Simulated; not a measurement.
# Pd2Ti2O4, PBE +U: a self-consistent calculation at fixed positions

Program: an electronic-structure code (development build), plane waves with its own PAW datasets. The cell is a known structure type with other elements put in, at an estimated volume. It was generated, and needn't be a real material.

## Input

Lengths are in Å, energies in eV and positions fractional. Keys for the starting density, mixing and convergence are left out.

```yaml
crystal:
  lattice:
    - [3.278334, 0.0, 0.0]
    - [1.639167, -7.489543, 0.0]
    - [0.0, 0.0, -3.584105]
  atoms:
    - { symbol: Pd, position: [0.331, 0.338, 0.75], spin: 1, spin_axis: [1.0, 0.0, 0.0] }
    - { symbol: Pd, position: [0.669, 0.662, 0.25], spin: 1, spin_axis: [-0.5, 0.86602, 0.0] }
    - { symbol: Ti, position: [0.061, 0.878, 0.75], spin: 1, spin_axis: [-0.49999, -0.86603, 0.0] }
    - { symbol: Ti, position: [0.939, 0.122, 0.25], spin: 1, spin_axis: [1.0, 1.0e-05, 0.0] }
    - { symbol: O, position: [0.945, 0.11, 0.75] }
    - { symbol: O, position: [0.055, 0.89, 0.25] }
    - { symbol: O, position: [0.181, 0.638, 0.75] }
    - { symbol: O, position: [0.819, 0.362, 0.25] }
kpoints:
  mp_grid: { grid: [6, 3, 5], shift: [0.0, 0.0, 0.5] }
magnetization:
  noncollinear: true
  spin_orbit: false
scf:
  occupations: { method: fermi_dirac }
hamiltonian:
  pseudopotentials: { kind: paw }
  xc: pbe
  hubbard:
    projectors: all-electron-ortho-atomic
    sites:
      - { species: Pd, l: d, u_eff: 2.88 }
      - { species: Ti, l: d, u_eff: 3.41 }
basis:
  ecutwfc: 420
```

## Result

- Free energy: -21202.8010 eV per cell, -2650.3501 eV per atom (its zero depends on the PAW datasets)
- Energy extrapolated to zero smearing: -21202.7397 eV per cell
- Valence electrons: 84
- k-points at the start of the run: 50
- Spin: spinor wavefunctions
- Total spin moment of the cell: about (0.9, 1.0, 0.0) μB

Electrons near each atom are the smooth valence density's integral over a sphere (radii in Å: Pd 1.40, Ti 1.40, O 0.95). The spheres may overlap, only waves up to 11 Å⁻¹ are summed, and the values aren't ionic charges. The spin moments are the program's own, under a smooth weight round each atom that overlaps its neighbours', so an atom can show some of a neighbour's spin and they needn't add up to the total.

| Atom | Electrons | Spin moment (x, y, z), μB |
|---|---|---|
| Pd 1 | 17.19 | 0.31, 0.35, 0.00 |
| Pd 2 | 17.19 | 0.31, 0.35, 0.00 |
| Ti 3 | 13.21 | -0.02, -0.03, 0.00 |
| Ti 4 | 13.21 | -0.02, -0.03, 0.00 |
| O 5 | 6.06 | 0.01, 0.01, 0.00 |
| O 6 | 6.06 | 0.01, 0.01, 0.00 |
| O 7 | 5.65 | 0.14, 0.16, 0.00 |
| O 8 | 5.65 | 0.14, 0.16, 0.00 |

Eigenvalues of the Hubbard occupation matrices (spin and orbital together):

- Pd 1 4d: 0.56 0.89 0.93 0.93 0.96 0.97 0.97 0.98 0.99 0.99
- Pd 2 4d: 0.56 0.89 0.93 0.93 0.96 0.97 0.97 0.98 0.99 0.99
- Ti 3 3d: 0.14 0.16 0.21 0.21 0.22 0.22 0.31 0.31 0.39 0.43
- Ti 4 3d: 0.14 0.16 0.21 0.21 0.22 0.22 0.31 0.31 0.39 0.43

Long-wave Fourier components of the smooth valence density, as its integral over the cell times exp(-iG·r), in electrons:

| h k l | d, Å | Re | Im |
|---|---|---|---|
| 0 1 0 | 7.489 | -0.61 | 0.00 |
| 0 2 0 | 3.745 | -11.3 | 0.00 |
| 0 1 1 | 3.233 | 9.21 | 0.00 |
| 0 1 -1 | 3.233 | -9.21 | 0.00 |
| 1 0 0 | 3.203 | 14.7 | 0.00 |
| 1 1 0 | 3.203 | 14.7 | 0.00 |
| 1 2 0 | 2.740 | 23.5 | 0.00 |
| 1 -1 0 | 2.740 | 23.5 | 0.00 |
| 0 2 1 | 2.589 | -15.3 | 0.00 |
| 0 2 -1 | 2.589 | 15.3 | 0.00 |
| 0 3 0 | 2.497 | 14.4 | 0.00 |
| 1 0 1 | 2.388 | 25.1 | 0.00 |
| 1 0 -1 | 2.388 | -25.1 | 0.00 |
| 1 1 1 | 2.388 | -25.1 | 0.00 |

This state isn't known to be the ground state.
